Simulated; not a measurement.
# PdMn3NCl4Os, r2SCAN +U: a self-consistent calculation at fixed positions

Program: an electronic-structure code (development build), plane waves with its own PAW datasets. The cell is a stack of two films. It was generated, and needn't be a real material.

## Input

Lengths are in Å, energies in eV and positions fractional. Keys for the starting density, mixing and convergence are left out.

```yaml
crystal:
  lattice:
    - [5.378763, 0.104226, -0.174202]
    - [0.069073, 3.793757, -0.07296]
    - [-0.266006, -0.16811, 8.572585]
  atoms:
    - { symbol: Pd, position: [0.365003, 0.969117, 0.077094], spin: 1.0 }
    - { symbol: Mn, position: [0.888491, 0.923164, 0.069269], spin: 4.5 }
    - { symbol: Mn, position: [0.620243, 0.423159, 0.261936], spin: 4.5 }
    - { symbol: Mn, position: [0.090985, 0.338992, 0.236583], spin: 4.5 }
    - { symbol: "N", position: [0.867662, 0.449389, 0.064811] }
    - { symbol: Cl, position: [0.153588, 0.733329, 0.756298] }
    - { symbol: Cl, position: [0.504142, 0.707048, 0.58369] }
    - { symbol: Os, position: [0.307584, 0.292243, 0.681324], spin: 2.0 }
    - { symbol: Cl, position: [0.556724, 0.148238, 0.847788] }
    - { symbol: Cl, position: [0.037403, 0.225285, 0.490139] }
kpoints:
  mp_grid: { grid: [4, 5, 2], shift: [0.5, 0.5, 0.5] }
magnetization:
  spin_polarized: true
scf:
  occupations: { method: fermi_dirac }
hamiltonian:
  pseudopotentials: { kind: paw }
  xc: r2scan
  hubbard:
    projectors: all-electron-ortho-atomic
    sites: [{ species: Mn, l: d, u_eff: 3.78 }]
basis:
  ecutwfc: 500
```

## Result

- Free energy: -34807.5604 eV per cell, -3480.7560 eV per atom (its zero depends on the PAW datasets)
- Energy extrapolated to zero smearing: -34807.5076 eV per cell
- Valence electrons: 112
- k-points at the start of the run: 20
- Spin: collinear
- Total spin moment of the cell: about 5.2 μB

Electrons near each atom are the smooth valence density's integral over a sphere (radii in Å: Pd 1.40, Mn 1.40, N 1.02, Cl 1.28, Os 1.40). The spheres may overlap, only waves up to 11 Å⁻¹ are summed, and the values aren't ionic charges. The spin moments are the program's own, from other spheres that don't overlap.

| Atom | Electrons | Spin moment, μB |
|---|---|---|
| Pd 1 | 17.42 | 0.05 |
| Mn 2 | 14.87 | 3.42 |
| Mn 3 | 13.89 | 4.22 |
| Mn 4 | 14.76 | -3.53 |
| N 5 | 5.05 | -0.06 |
| Cl 6 | 6.93 | 0.03 |
| Cl 7 | 6.53 | 0.01 |
| Os 8 | 16.31 | 0.16 |
| Cl 9 | 6.83 | 0.07 |
| Cl 10 | 6.57 | 0.01 |

Long-wave Fourier components of the smooth valence density, as its integral over the cell times exp(-iG·r), in electrons:

| h k l | d, Å | Re | Im |
|---|---|---|---|
| 0 0 1 | 8.555 | 18.3 | -16.1 |
| 1 0 0 | 5.368 | -2.64 | -14.2 |
| 1 0 -1 | 4.680 | -11.5 | 16.0 |
| 1 0 1 | 4.425 | 16.7 | -3.86 |
| 0 0 2 | 4.277 | -12.1 | -32.4 |
| 0 1 0 | 3.790 | 2.11 | -18.4 |
| 0 1 -1 | 3.514 | 26.2 | 3.00 |
| 1 0 -2 | 3.452 | 15.2 | 8.47 |
| 0 1 1 | 3.418 | 13.4 | 13.6 |
| 1 0 2 | 3.248 | -5.79 | 6.54 |
| 1 1 0 | 3.150 | -8.45 | -7.14 |
| 1 -1 0 | 3.045 | 6.68 | -3.99 |
| 1 1 -1 | 3.022 | 15.4 | 6.16 |
| 1 1 1 | 2.893 | -19.3 | -0.65 |

This state isn't known to be the ground state.
